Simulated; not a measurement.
# Sb2Nb6, a composed functional: a self-consistent calculation at fixed positions

Program: an electronic-structure code (development build), plane waves with its own PAW datasets. The cell matches entry 1538075 of the Crystallography Open Database, at 1.012 times its volume per atom.

## Input

Lengths are in Å, energies in eV and positions fractional. Keys for the starting density, mixing and convergence are left out.

```yaml
crystal:
  lattice:
    - [5.28601518, 0.0, 0.0]
    - [0.0, 5.28601518, 0.0]
    - [0.0, 0.0, 5.28601518]
  atoms:
    - { symbol: Sb, position: [0.0, 0.0, 0.0] }
    - { symbol: Sb, position: [0.5, 0.5, 0.5] }
    - { symbol: Nb, position: [0.25, 0.0, 0.5] }
    - { symbol: Nb, position: [0.5, 0.75, 0.0] }
    - { symbol: Nb, position: [0.75, 0.0, 0.5] }
    - { symbol: Nb, position: [0.5, 0.25, 0.0] }
    - { symbol: Nb, position: [0.0, 0.5, 0.75] }
    - { symbol: Nb, position: [0.0, 0.5, 0.25] }
kpoints:
  mp_grid: { grid: [4, 4, 4], shift: [0.5, 0.5, 0.5] }
magnetization:
  spin_polarized: false
scf:
  occupations: { method: fermi_dirac }
  lower_state_search: "off"
hamiltonian:
  pseudopotentials: { kind: paw }
  xc:
    exchange: { pbe: { weight: 1.0, kappa: 0.651, mu: 0.2781 } }
    correlation: pbe
basis:
  ecutwfc: 420
```

## Result

- Free energy: -40566.4605 eV per cell, -5070.8076 eV per atom (its zero depends on the PAW datasets)
- Energy extrapolated to zero smearing: -40566.3855 eV per cell
- Valence electrons: 108
- k-points at the start of the run: 4
- Spin: not polarised

Electrons near each atom are the smooth valence density's integral over a sphere (radii in Å: Sb 1.40, Nb 1.40). The spheres may overlap, only waves up to 11 Å⁻¹ are summed, and the values aren't ionic charges.

| Atom | Electrons |
|---|---|
| Sb 1 | 13.41 |
| Sb 2 | 13.41 |
| Nb 3 | 11.49 |
| Nb 4 | 11.49 |
| Nb 5 | 11.49 |
| Nb 6 | 11.49 |
| Nb 7 | 11.49 |
| Nb 8 | 11.49 |

Long-wave Fourier components of the smooth valence density, as its integral over the cell times exp(-iG·r), in electrons:

| h k l | d, Å | Re | Im |
|---|---|---|---|
| 0 1 1 | 3.738 | 3.93 | 0.00 |
| 0 1 -1 | 3.738 | 3.93 | 0.00 |
| 1 0 1 | 3.738 | 3.93 | 0.00 |
| 1 0 -1 | 3.738 | 3.93 | 0.00 |
| 1 1 0 | 3.738 | 3.93 | 0.00 |
| 1 -1 0 | 3.738 | 3.93 | 0.00 |
| 0 0 2 | 2.643 | 27.6 | 0.00 |
| 0 2 0 | 2.643 | 27.6 | 0.00 |
| 2 0 0 | 2.643 | 27.6 | 0.00 |
| 0 1 2 | 2.364 | 19.7 | 0.00 |
| 0 1 -2 | 2.364 | 19.7 | 0.00 |
| 0 2 1 | 2.364 | -19.7 | 0.00 |
| 0 2 -1 | 2.364 | -19.7 | 0.00 |
| 1 0 2 | 2.364 | -19.7 | 0.00 |

This state isn't known to be the ground state.
